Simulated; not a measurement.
# AlTiCu2, r2SCAN: a self-consistent calculation at fixed positions

Program: an electronic-structure code (development build), plane waves with its own PAW datasets. The cell matches entry 1541231 of the Crystallography Open Database, at 1.022 times its volume per atom.

## Input

Lengths are in Å, energies in eV and positions fractional. Keys for the starting density, mixing and convergence are left out.

```yaml
crystal:
  lattice:
    - [0.0, 3.033976, 3.033976]
    - [3.033976, 0.0, 3.033976]
    - [3.033976, 3.033976, 0.0]
  atoms:
    - { symbol: Al, position: [0.0, 0.0, 0.0] }
    - { symbol: Ti, position: [0.5, 0.5, 0.5] }
    - { symbol: Cu, position: [0.25, 0.25, 0.25] }
    - { symbol: Cu, position: [0.75, 0.75, 0.75] }
kpoints:
  mp_grid: { grid: [5, 5, 5], shift: [0.0, 0.0, 0.0] }
magnetization:
  spin_polarized: false
scf:
  occupations: { method: tetrahedron }
  lower_state_search: "off"
hamiltonian:
  pseudopotentials: { kind: paw }
  xc: r2scan
basis:
  ecutwfc: 500
```

## Result

- Free energy: -16308.5830 eV per cell, -4077.1458 eV per atom (its zero depends on the PAW datasets)
- Valence electrons: 53
- k-points at the start of the run: 10
- Spin: not polarised

Electrons near each atom are the smooth valence density's integral over a sphere (radii in Å: Al 1.40, Ti 1.40, Cu 1.40). The spheres may overlap, only waves up to 11 Å⁻¹ are summed, and the values aren't ionic charges.

| Atom | Electrons |
|---|---|
| Al 1 | 2.33 |
| Ti 2 | 10.97 |
| Cu 3 | 18.76 |
| Cu 4 | 18.76 |

Long-wave Fourier components of the smooth valence density, as its integral over the cell times exp(-iG·r), in electrons:

| h k l | d, Å | Re | Im |
|---|---|---|---|
| 0 0 1 | 3.503 | -7.24 | 0.00 |
| 0 1 0 | 3.503 | -7.24 | 0.00 |
| 1 0 0 | 3.503 | -7.24 | 0.00 |
| 1 1 1 | 3.503 | -7.24 | 0.00 |
| 0 1 1 | 3.034 | -21.5 | 0.00 |
| 1 0 1 | 3.034 | -21.5 | 0.00 |
| 1 1 0 | 3.034 | -21.5 | 0.00 |
| 0 1 -1 | 2.145 | 29.0 | 0.00 |
| 1 0 -1 | 2.145 | 29.0 | 0.00 |
| 1 1 2 | 2.145 | 29.0 | 0.00 |
| 1 -1 0 | 2.145 | 29.0 | 0.00 |
| 1 2 1 | 2.145 | 29.0 | 0.00 |
| 2 1 1 | 2.145 | 29.0 | 0.00 |
| 0 1 2 | 1.830 | -4.44 | 0.00 |

This state isn't known to be the ground state.
